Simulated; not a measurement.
# P2Cl2Ba4, revPBE: a self-consistent calculation at fixed positions

Program: an electronic-structure code (development build), plane waves with its own PAW datasets. The cell is strained, with displaced atoms. It was generated, and needn't be a real material.

## Input

Lengths are in Å, energies in eV and positions fractional. Keys for the starting density, mixing and convergence are left out.

```yaml
crystal:
  lattice:
    - [7.022042, 4.049748, 0.023746]
    - [-2.344456, 4.056287, -0.015499]
    - [2.372757, 1.339176, 7.760995]
  atoms:
    - { symbol: P, position: [0.011249, 0.550022, 0.499116] }
    - { symbol: P, position: [0.473337, 0.99504, 0.502536] }
    - { symbol: Cl, position: [0.99997, 0.984203, 0.994957] }
    - { symbol: Cl, position: [0.509811, 0.49206, 0.99465] }
    - { symbol: Ba, position: [0.254581, 0.52893, 0.737726] }
    - { symbol: Ba, position: [0.754079, 0.99998, 0.750029] }
    - { symbol: Ba, position: [0.270045, 0.991023, 0.251494] }
    - { symbol: Ba, position: [0.753754, 0.501083, 0.266632] }
kpoints:
  mp_grid: { grid: [3, 4, 3], shift: [0.0, 0.0, 0.5] }
magnetization:
  spin_polarized: false
scf:
  occupations: { method: fermi_dirac }
  lower_state_search: "off"
hamiltonian:
  pseudopotentials: { kind: paw }
  xc: revpbe
total_charge: 2
basis:
  ecutwfc: 420
```

## Result

- Free energy: -27531.1846 eV per cell, -3441.3981 eV per atom (its zero depends on the PAW datasets)
- Energy extrapolated to zero smearing: -27531.0007 eV per cell
- Valence electrons: 62
- k-points at the start of the run: 19
- Spin: not polarised

Electrons near each atom are the smooth valence density's integral over a sphere (radii in Å: P 1.39, Cl 1.28, Ba 1.40). The spheres may overlap, only waves up to 11 Å⁻¹ are summed, and the values aren't ionic charges.

| Atom | Electrons |
|---|---|
| P 1 | 4.17 |
| P 2 | 4.21 |
| Cl 3 | 6.19 |
| Cl 4 | 6.20 |
| Ba 5 | 7.31 |
| Ba 6 | 7.28 |
| Ba 7 | 7.30 |
| Ba 8 | 7.27 |

Long-wave Fourier components of the smooth valence density, as its integral over the cell times exp(-iG·r), in electrons:

| h k l | d, Å | Re | Im |
|---|---|---|---|
| 0 0 1 | 7.753 | 2.14 | 0.50 |
| 1 0 0 | 7.641 | -0.78 | -0.67 |
| 1 0 1 | 6.668 | -0.01 | 1.95 |
| 1 0 -1 | 4.712 | 0.02 | 0.55 |
| 0 1 0 | 4.685 | 0.25 | 2.97 |
| 1 0 2 | 4.045 | -1.25 | -0.24 |
| 0 1 -1 | 4.021 | 1.33 | -1.00 |
| 0 1 1 | 3.998 | 0.11 | -0.77 |
| 2 0 1 | 3.997 | 5.92 | -1.08 |
| 1 1 0 | 3.996 | 4.76 | 0.88 |
| 1 -1 0 | 3.992 | 2.21 | -2.16 |
| 0 0 2 | 3.876 | -4.77 | 0.94 |
| 1 -1 1 | 3.842 | -4.60 | 0.89 |
| 1 1 1 | 3.825 | -4.88 | 2.04 |

This state isn't known to be the ground state.
